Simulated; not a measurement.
# Gd2Ir4, a composed functional: a self-consistent calculation at fixed positions

Program: an electronic-structure code (development build), plane waves with its own PAW datasets. The cell is disordered. It was generated, and needn't be a real material.

## Input

Lengths are in Å, energies in eV and positions fractional. Keys for the starting density, mixing and convergence are left out.

```yaml
crystal:
  lattice:
    - [5.060805, -0.652859, -0.170815]
    - [-0.691047, 4.750908, -0.133006]
    - [0.295814, 0.197082, 4.935983]
  atoms:
    - { symbol: Gd, position: [0.407464, 0.359691, 0.371428] }
    - { symbol: Gd, position: [0.037924, 0.1828, 0.897838] }
    - { symbol: Ir, position: [0.763452, 0.020444, 0.427061] }
    - { symbol: Ir, position: [0.939406, 0.655126, 0.193629] }
    - { symbol: Ir, position: [0.304602, 0.825892, 0.633908] }
    - { symbol: Ir, position: [0.813846, 0.613726, 0.715172] }
kpoints:
  mp_grid: { grid: [4, 4, 4], shift: [0.5, 0.5, 0.0] }
magnetization:
  spin_polarized: false
scf:
  occupations: { method: fermi_dirac }
  lower_state_search: standard
hamiltonian:
  pseudopotentials: { kind: paw }
  xc: { exchange: r2scan, correlation: pbe }
basis:
  ecutwfc: 500
```

## Result

- Free energy: -66459.7880 eV per cell, -11076.6313 eV per atom (its zero depends on the PAW datasets)
- Energy extrapolated to zero smearing: -66459.6240 eV per cell
- Valence electrons: 104
- k-points at the start of the run: 32
- Spin: not polarised

Electrons near each atom are the smooth valence density's integral over a sphere (radii in Å: Gd 1.40, Ir 1.40). The spheres may overlap, only waves up to 11 Å⁻¹ are summed, and the values aren't ionic charges.

| Atom | Electrons |
|---|---|
| Gd 1 | 16.15 |
| Gd 2 | 16.20 |
| Ir 3 | 16.30 |
| Ir 4 | 16.23 |
| Ir 5 | 16.20 |
| Ir 6 | 16.37 |

Long-wave Fourier components of the smooth valence density, as its integral over the cell times exp(-iG·r), in electrons:

| h k l | d, Å | Re | Im |
|---|---|---|---|
| 0 0 1 | 4.947 | -18.3 | 2.94 |
| 1 0 0 | 4.917 | 16.7 | 7.43 |
| 0 1 0 | 4.627 | -1.30 | 6.77 |
| 1 -1 0 | 3.938 | 8.33 | -6.78 |
| 1 0 1 | 3.527 | 24.4 | 3.79 |
| 1 0 -1 | 3.449 | 16.6 | -6.64 |
| 0 1 1 | 3.395 | -11.3 | -1.07 |
| 0 1 -1 | 3.364 | 1.84 | -10.6 |
| 1 -1 1 | 3.097 | 2.23 | -6.31 |
| 1 -1 -1 | 3.066 | 5.58 | 5.09 |
| 1 1 0 | 2.993 | -5.12 | 3.58 |
| 1 1 1 | 2.583 | 22.6 | -11.3 |
| 1 1 -1 | 2.539 | -33.0 | -17.0 |
| 0 0 2 | 2.474 | -7.23 | 6.84 |

This state isn't known to be the ground state.
